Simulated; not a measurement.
# I2Mn2N6Li6, r2SCAN: a self-consistent calculation at fixed positions

Program: an electronic-structure code (development build), plane waves with its own PAW datasets. The cell is a known structure type with other elements put in, then strained and with its atoms displaced. It was generated, and needn't be a real material.

## Input

Lengths are in Å, energies in eV and positions fractional. Keys for the starting density, mixing and convergence are left out.

```yaml
crystal:
  lattice:
    - [6.083309, -0.01993, 0.008803]
    - [-3.058914, 5.271975, -0.005752]
    - [-3.037849, 1.762275, 6.617081]
  atoms:
    - { symbol: I, position: [0.352805, 0.67464, 0.014383] }
    - { symbol: I, position: [0.673071, 0.340398, 0.991966] }
    - { symbol: Mn, position: [0.065679, 0.938706, 0.203559] }
    - { symbol: Mn, position: [0.940564, 0.07682, 0.811899] }
    - { symbol: "N", position: [0.208188, 0.084352, 0.739212] }
    - { symbol: "N", position: [0.90437, 0.379129, 0.728299] }
    - { symbol: "N", position: [0.602225, 0.783477, 0.727055] }
    - { symbol: "N", position: [0.780657, 0.899752, 0.260817] }
    - { symbol: "N", position: [0.090108, 0.603144, 0.274563] }
    - { symbol: "N", position: [0.369906, 0.212571, 0.260261] }
    - { symbol: Li, position: [0.229719, 0.518326, 0.609907] }
    - { symbol: Li, position: [0.474434, 0.102736, 0.614531] }
    - { symbol: Li, position: [0.898758, 0.770168, 0.617616] }
    - { symbol: Li, position: [0.771901, 0.493874, 0.385137] }
    - { symbol: Li, position: [0.511806, 0.901184, 0.389975] }
    - { symbol: Li, position: [0.11396, 0.234252, 0.401155] }
kpoints:
  mp_grid: { grid: [4, 4, 3], shift: [0.0, 0.5, 0.5] }
magnetization:
  spin_polarized: false
scf:
  occupations: { method: fermi_dirac, width: 0.0168 }
  lower_state_search: "off"
hamiltonian:
  pseudopotentials: { kind: paw }
  xc: r2scan
basis:
  ecutwfc: 500
```

## Result

- Free energy: -26399.6821 eV per cell, -1649.9801 eV per atom (its zero depends on the PAW datasets)
- Energy extrapolated to zero smearing: -26399.6787 eV per cell
- Valence electrons: 112
- k-points at the start of the run: 24
- Spin: not polarised

Electrons near each atom are the smooth valence density's integral over a sphere (radii in Å: I 1.40, Mn 1.40, N 1.02, Li 1.40). The spheres may overlap, only waves up to 11 Å⁻¹ are summed, and the values aren't ionic charges.

| Atom | Electrons |
|---|---|
| I 1 | 14.92 |
| I 2 | 14.94 |
| Mn 3 | 15.43 |
| Mn 4 | 15.23 |
| N 5 | 4.66 |
| N 6 | 4.73 |
| N 7 | 4.60 |
| N 8 | 4.69 |
| N 9 | 4.62 |
| N 10 | 4.71 |
| Li 11 | 3.09 |
| Li 12 | 2.99 |
| Li 13 | 2.96 |
| Li 14 | 3.04 |
| Li 15 | 2.97 |
| Li 16 | 3.00 |

Long-wave Fourier components of the smooth valence density, as its integral over the cell times exp(-iG·r), in electrons:

| h k l | d, Å | Re | Im |
|---|---|---|---|
| 0 0 1 | 6.622 | 24.2 | -0.82 |
| 1 -1 -1 | 5.101 | 11.8 | 2.21 |
| 0 1 0 | 5.087 | 11.9 | -0.35 |
| 1 0 0 | 5.080 | 11.6 | -0.05 |
| 1 -1 0 | 4.669 | 5.35 | 1.15 |
| 0 1 1 | 4.649 | 6.98 | -0.71 |
| 1 0 -1 | 4.638 | 4.46 | 1.65 |
| 1 -1 -2 | 3.613 | -16.3 | 0.21 |
| 0 1 -1 | 3.613 | -15.1 | -0.49 |
| 1 0 1 | 3.612 | -15.7 | 1.64 |
| 0 0 2 | 3.311 | -14.9 | 0.24 |
| 1 -1 1 | 3.179 | -18.7 | -0.14 |
| 0 1 2 | 3.170 | -18.1 | 1.39 |
| 1 0 -2 | 3.165 | -20.1 | -0.97 |

This state isn't known to be the ground state.
